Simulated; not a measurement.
# P2Ni2Y, a composed functional: a self-consistent calculation at fixed positions

Program: an electronic-structure code (development build), plane waves with its own PAW datasets. The cell is strained, with displaced atoms. It was generated, and needn't be a real material.

## Input

Lengths are in Å, energies in eV and positions fractional. Keys for the starting density, mixing and convergence are left out.

```yaml
crystal:
  lattice:
    - [-0.003537, 3.982737, 0.026855]
    - [3.851464, -0.003537, 0.028125]
    - [1.889957, 1.957129, -4.664396]
  atoms:
    - { symbol: P, position: [0.410588, 0.383101, 0.235627], spin: 0.0 }
    - { symbol: P, position: [0.608038, 0.674695, 0.729097], spin: 0.0 }
    - { symbol: Ni, position: [0.751566, 0.264971, 0.507233], spin: 2.0 }
    - { symbol: Ni, position: [0.296665, 0.765054, 0.477634], spin: 2.0 }
    - { symbol: "Y", position: [0.03363, 0.002501, 0.98388], spin: 0.0 }
kpoints:
  mp_grid: { grid: [3, 3, 2], shift: [0, 0, 0] }
magnetization:
  spin_polarized: true
scf:
  occupations: { method: fermi_dirac }
hamiltonian:
  pseudopotentials: { kind: paw }
  xc: { preset: r2scan0, exx: 0.283 }
basis:
  ecutwfc: 500
```

## Result

The hybrid ran on the mesh above. Its free energy and density were then corrected to a 5×5×4 mesh, by adding the change that an r2SCAN run showed between the two meshes.

- Free energy: -17066.0252 eV per cell, -3413.2050 eV per atom (its zero depends on the PAW datasets)
- Valence electrons: 57
- k-points at the start of the run: 10
- Spin: collinear, with every site's spin moment under 0.01 μB

Electrons near each atom are the smooth valence density's integral over a sphere (radii in Å: P 1.39, Ni 1.38, Y 1.40). The spheres may overlap, only waves up to 11 Å⁻¹ are summed, and the values aren't ionic charges.

| Atom | Electrons |
|---|---|
| P 1 | 4.94 |
| P 2 | 5.21 |
| Ni 3 | 18.29 |
| Ni 4 | 18.34 |
| Y 5 | 8.87 |

Long-wave Fourier components of the smooth valence density, as its integral over the cell times exp(-iG·r), in electrons:

| h k l | d, Å | Re | Im |
|---|---|---|---|
| 0 0 1 | 4.691 | -24.2 | -0.73 |
| 1 0 0 | 3.684 | -2.05 | -0.48 |
| 1 0 1 | 3.648 | 4.97 | -1.02 |
| 0 1 0 | 3.581 | 3.38 | 0.45 |
| 0 1 1 | 3.545 | 5.21 | 0.69 |
| 1 -1 0 | 2.771 | -18.8 | 0.96 |
| 1 1 1 | 2.766 | -18.4 | 4.26 |
| 1 0 -1 | 2.476 | 10.7 | -2.59 |
| 0 1 -1 | 2.445 | 3.19 | -0.61 |
| 1 0 2 | 2.443 | 6.68 | 0.18 |
| 0 1 2 | 2.411 | 0.49 | 0.77 |
| 1 1 0 | 2.404 | 27.1 | -6.72 |
| 1 -1 1 | 2.387 | 27.3 | -0.77 |
| 1 -1 -1 | 2.385 | 27.4 | -3.56 |

This state isn't known to be the ground state.
